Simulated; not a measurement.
# F6CoTi, r2SCAN: a self-consistent calculation at fixed positions

Program: an electronic-structure code (development build), plane waves with its own PAW datasets. The cell is a known structure type with other elements put in, at an estimated volume. It was generated, and needn't be a real material.

## Input

Lengths are in Å, energies in eV and positions fractional. Keys for the starting density, mixing and convergence are left out.

```yaml
crystal:
  lattice:
    - [0.0, 4.0358556, 4.0358556]
    - [4.0358556, 0.0, 4.0358556]
    - [4.0358556, 4.0358556, 0.0]
  atoms:
    - { symbol: F, position: [0.24575, 0.75425, 0.24575] }
    - { symbol: F, position: [0.24575, 0.75425, 0.75425] }
    - { symbol: F, position: [0.75425, 0.24575, 0.75425] }
    - { symbol: F, position: [0.75425, 0.24575, 0.24575] }
    - { symbol: F, position: [0.24575, 0.24575, 0.75425] }
    - { symbol: F, position: [0.75425, 0.75425, 0.24575] }
    - { symbol: Co, position: [0.0, 0.0, 0.0] }
    - { symbol: Ti, position: [0.5, 0.5, 0.5] }
kpoints:
  mp_grid: { grid: [4, 4, 4], shift: [0.0, 0.0, 0.0] }
magnetization:
  spin_polarized: true
scf:
  occupations: { method: fermi_dirac }
hamiltonian:
  pseudopotentials: { kind: paw }
  xc: r2scan
basis:
  ecutwfc: 500
```

## Result

- Free energy: -12500.6553 eV per cell, -1562.5819 eV per atom (its zero depends on the PAW datasets)
- Energy extrapolated to zero smearing: -12500.6325 eV per cell
- Valence electrons: 71
- k-points at the start of the run: 36 (the crystal's symmetry wasn't imposed)
- Spin: collinear
- Total spin moment of the cell: about 3.0 μB

Electrons near each atom are the smooth valence density's integral over a sphere (radii in Å: F 0.96, Co 1.39, Ti 1.40). The spheres may overlap, only waves up to 11 Å⁻¹ are summed, and the values aren't ionic charges. The spin moments are the program's own, from other spheres that don't overlap.

| Atom | Electrons | Spin moment, μB |
|---|---|---|
| F 1 | 6.72 | 0.04 |
| F 2 | 6.72 | 0.04 |
| F 3 | 6.72 | 0.04 |
| F 4 | 6.72 | 0.04 |
| F 5 | 6.72 | 0.04 |
| F 6 | 6.72 | 0.04 |
| Co 7 | 16.53 | 2.72 |
| Ti 8 | 10.73 | -0.09 |

Long-wave Fourier components of the smooth valence density, as the integral over the cell of the density times exp(-iG·r), in electrons:

| h k l | d, Å | Re | Im |
|---|---|---|---|
| 0 0 1 | 4.660 | 6.43 | 0.00 |
| 0 1 0 | 4.660 | 6.43 | 0.00 |
| 1 0 0 | 4.660 | 6.45 | 0.00 |
| 1 1 1 | 4.660 | 6.43 | 0.00 |
| 0 1 1 | 4.036 | 34.5 | 0.00 |
| 1 0 1 | 4.036 | 34.5 | 0.00 |
| 1 1 0 | 4.036 | 34.5 | 0.00 |
| 0 1 -1 | 2.854 | 8.04 | 0.00 |
| 1 0 -1 | 2.854 | 8.10 | 0.00 |
| 1 1 2 | 2.854 | 8.04 | 0.00 |
| 1 2 1 | 2.854 | 8.04 | 0.00 |
| 1 -1 0 | 2.854 | 8.10 | 0.00 |
| 2 1 1 | 2.854 | 8.10 | 0.00 |
| 0 1 2 | 2.434 | 4.90 | 0.00 |

This state isn't known to be the ground state.
